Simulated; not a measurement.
# VP, PBE +U: a self-consistent calculation at fixed positions

Program: an electronic-structure code (development build), plane waves with its own PAW datasets. The cell is a known structure type with other elements put in, at an estimated volume. It was generated, and needn't be a real material.

## Input

Lengths are in Å, energies in eV and positions fractional. Keys for the starting density, mixing and convergence are left out.

```yaml
crystal:
  lattice:
    - [0.0, 2.70214123, 2.70214123]
    - [2.70214123, 0.0, 2.70214123]
    - [2.70214123, 2.70214123, 0.0]
  atoms:
    - { symbol: V, position: [0.0, 0.0, 0.0], spin: 2.0 }
    - { symbol: P, position: [0.25, 0.25, 0.25] }
kpoints:
  mp_grid: { grid: [6, 6, 6], shift: [0.0, 0.0, 0.0] }
magnetization:
  spin_polarized: true
scf:
  occupations: { method: fermi_dirac, width: 0.0249 }
hamiltonian:
  pseudopotentials: { kind: paw }
  xc: pbe
  hubbard:
    projectors: all-electron-ortho-atomic
    sites: [{ species: V, l: d, u_eff: 5.35 }]
basis:
  ecutwfc: 420
```

## Result

- Free energy: -3664.1773 eV per cell, -1832.0887 eV per atom (its zero depends on the PAW datasets)
- Energy extrapolated to zero smearing: -3664.1773 eV per cell
- Valence electrons: 18
- k-points at the start of the run: 16
- Spin: collinear
- Total spin moment of the cell: about 2.0 μB

Electrons near each atom are the smooth valence density's integral over a sphere (radii in Å: V 1.40, P 1.39). The spheres may overlap, only waves up to 11 Å⁻¹ are summed, and the values aren't ionic charges. The spin moments are the program's own, from other spheres that don't overlap.

| Atom | Electrons | Spin moment, μB |
|---|---|---|
| V 1 | 12.23 | 1.95 |
| P 2 | 4.96 | -0.20 |

Eigenvalues of the Hubbard occupation matrices (spin up; spin down):

- V 1 3d: 0.36 0.36 0.36 0.96 0.96; 0.05 0.05 0.16 0.16 0.16

Long-wave Fourier components of the smooth valence density, as the integral over the cell of the density times exp(-iG·r), in electrons:

| h k l | d, Å | Re | Im |
|---|---|---|---|
| 0 0 1 | 3.120 | 8.49 | -2.09 |
| 0 1 0 | 3.120 | 8.49 | -2.09 |
| 1 0 0 | 3.120 | 8.49 | -2.09 |
| 1 1 1 | 3.120 | 8.49 | 2.09 |
| 0 1 1 | 2.702 | 6.29 | 0.00 |
| 1 0 1 | 2.702 | 6.29 | 0.00 |
| 1 1 0 | 2.702 | 6.29 | 0.00 |
| 0 1 -1 | 1.911 | 5.64 | 0.00 |
| 1 0 -1 | 1.911 | 5.64 | 0.00 |
| 1 1 2 | 1.911 | 5.64 | 0.00 |
| 1 2 1 | 1.911 | 5.64 | 0.00 |
| 1 -1 0 | 1.911 | 5.64 | 0.00 |
| 2 1 1 | 1.911 | 5.64 | 0.00 |
| 0 1 2 | 1.629 | 4.34 | -0.18 |

This state isn't known to be the ground state.
